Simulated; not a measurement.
# Na6F6, a composed functional: a self-consistent calculation at fixed positions

Program: an electronic-structure code (development build), plane waves with its own PAW datasets. The cell is a slab in vacuum. It was generated, and needn't be a real material.

## Input

Lengths are in Å, energies in eV and positions fractional. Keys for the starting density, mixing and convergence are left out.

```yaml
crystal:
  lattice:
    - [3.322188, 0.0, 0.0]
    - [-1.513036, -5.698107, 0.0]
    - [0.0, 0.0, 25.22282727]
  atoms:
    - { symbol: Na, position: [0.919872, 0.114954, 0.33699632] }
    - { symbol: Na, position: [0.680068, 0.574859, 0.39811343] }
    - { symbol: Na, position: [0.378877, 0.009456, 0.45773129] }
    - { symbol: Na, position: [0.090752, 0.451825, 0.51840877] }
    - { symbol: Na, position: [0.842964, 0.910143, 0.5751515] }
    - { symbol: Na, position: [0.577121, 0.364948, 0.63018415] }
    - { symbol: F, position: [0.286278, 0.834259, 0.36767942] }
    - { symbol: F, position: [0.017747, 0.279203, 0.42642974] }
    - { symbol: F, position: [0.740398, 0.73528, 0.48735164] }
    - { symbol: F, position: [0.483478, 0.183523, 0.54416933] }
    - { symbol: F, position: [0.189306, 0.635615, 0.60077853] }
    - { symbol: F, position: [0.921067, 0.091176, 0.66300368] }
kpoints:
  mp_grid: { grid: [6, 3, 1], shift: [0.5, 0.0, 0.0] }
magnetization:
  spin_polarized: false
scf:
  occupations: { method: fermi_dirac, width: 0.0674 }
  lower_state_search: "off"
hamiltonian:
  pseudopotentials: { kind: paw }
  xc: { exchange: { rpbe: 0.3, pbe: 0.7 }, correlation: pbe }
efield:
  axis: 3
  dipole_correction: true
  amplitude: -0.059
basis:
  ecutwfc: 420
```

## Result

- Free energy: -13789.3589 eV per cell, -1149.1132 eV per atom (its zero depends on the PAW datasets)
- Energy extrapolated to zero smearing: -13789.3165 eV per cell
- Valence electrons: 96
- k-points at the start of the run: 9
- Spin: not polarised

Electrons near each atom are the smooth valence density's integral over a sphere (radii in Å: Na 1.40, F 0.96). The spheres may overlap, only waves up to 11 Å⁻¹ are summed, and the values aren't ionic charges.

| Atom | Electrons |
|---|---|
| Na 1 | 8.21 |
| Na 2 | 8.29 |
| Na 3 | 8.32 |
| Na 4 | 8.34 |
| Na 5 | 8.32 |
| Na 6 | 8.27 |
| F 7 | 6.68 |
| F 8 | 6.69 |
| F 9 | 6.70 |
| F 10 | 6.71 |
| F 11 | 6.69 |
| F 12 | 6.55 |

Long-wave Fourier components of the smooth valence density, as its integral over the cell times exp(-iG·r), in electrons:

| h k l | d, Å | Re | Im |
|---|---|---|---|
| 0 0 1 | 25.223 | -77.3 | -0.38 |
| 0 0 2 | 12.611 | 34.3 | -0.23 |
| 0 0 3 | 8.408 | 4.61 | 1.51 |
| 0 0 4 | 6.306 | -19.4 | -2.35 |
| 0 1 0 | 5.698 | 6.22 | -4.85 |
| 0 1 1 | 5.558 | 1.43 | -1.61 |
| 0 1 -1 | 5.558 | -6.41 | 5.37 |
| 0 1 2 | 5.193 | -9.02 | 7.66 |
| 0 1 -2 | 5.193 | 0.46 | -0.55 |
| 0 0 5 | 5.045 | 11.1 | 1.98 |
| 0 1 3 | 4.717 | 7.33 | -6.17 |
| 0 1 -3 | 4.717 | 4.24 | -3.60 |
| 0 1 4 | 4.228 | 4.06 | -2.68 |
| 0 1 -4 | 4.228 | -2.87 | 2.41 |

This state isn't known to be the ground state.
